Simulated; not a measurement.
# YbIn3, PBE +U: a self-consistent calculation at fixed positions

Program: an electronic-structure code (development build), plane waves with its own PAW datasets. The cell is strained, with displaced atoms. It was generated, and needn't be a real material.

## Input

Lengths are in Å, energies in eV and positions fractional. Keys for the starting density, mixing and convergence are left out.

```yaml
crystal:
  lattice:
    - [4.420739, -0.014025, -0.020234]
    - [-0.014025, 4.470217, 0.016355]
    - [-0.020234, 0.016355, 4.523987]
  atoms:
    - { symbol: Yb, position: [0.013092, 0.988722, 0.991878] }
    - { symbol: In, position: [0.984496, 0.497264, 0.514694] }
    - { symbol: In, position: [0.502285, 0.020784, 0.48918] }
    - { symbol: In, position: [0.55214, 0.534014, 0.967146] }
kpoints:
  mp_grid: { grid: [4, 4, 4], shift: [0.0, 0.0, 0.0] }
magnetization:
  spin_polarized: true
scf:
  occupations: { method: fermi_dirac }
hamiltonian:
  pseudopotentials: { kind: paw }
  xc: pbe
  hubbard:
    projectors: all-electron-ortho-atomic
    sites: [{ species: Yb, l: f, u_eff: 6.05 }]
basis:
  ecutwfc: 420
```

## Result

- Free energy: -30588.8453 eV per cell, -7647.2113 eV per atom (its zero depends on the PAW datasets)
- Energy extrapolated to zero smearing: -30588.8229 eV per cell
- Valence electrons: 63
- k-points at the start of the run: 36
- Spin: collinear, with every site's spin moment under 0.01 μB

Electrons near each atom are the smooth valence density's integral over a sphere (radii in Å: Yb 1.40, In 1.40). The spheres may overlap, only waves up to 11 Å⁻¹ are summed, and the values aren't ionic charges.

| Atom | Electrons |
|---|---|
| Yb 1 | 22.28 |
| In 2 | 11.59 |
| In 3 | 11.56 |
| In 4 | 11.60 |

Eigenvalues of the Hubbard occupation matrices (spin up; spin down):

- Yb 1 4f: 0.99 0.99 0.99 0.99 0.99 0.99 0.99; 0.99 0.99 0.99 0.99 0.99 0.99 0.99

Long-wave Fourier components of the smooth valence density, as the integral over the cell of the density times exp(-iG·r), in electrons:

| h k l | d, Å | Re | Im |
|---|---|---|---|
| 0 0 1 | 4.524 | 9.80 | 3.29 |
| 0 1 0 | 4.470 | 10.0 | 2.06 |
| 1 0 0 | 4.420 | 10.3 | 2.63 |
| 0 1 1 | 3.191 | 8.97 | 2.06 |
| 1 0 -1 | 3.176 | 10.2 | -0.37 |
| 0 1 -1 | 3.168 | 9.88 | 6.01 |
| 1 -1 0 | 3.153 | 8.89 | -5.03 |
| 1 0 1 | 3.147 | 9.09 | 0.84 |
| 1 1 0 | 3.133 | 8.05 | -3.99 |
| 1 -1 -1 | 2.601 | 33.9 | -3.66 |
| 1 1 -1 | 2.577 | 32.3 | -5.39 |
| 1 1 1 | 2.574 | 33.9 | -1.91 |
| 1 -1 1 | 2.573 | 34.1 | 0.20 |
| 0 0 2 | 2.262 | 29.5 | 3.35 |

This state isn't known to be the ground state.
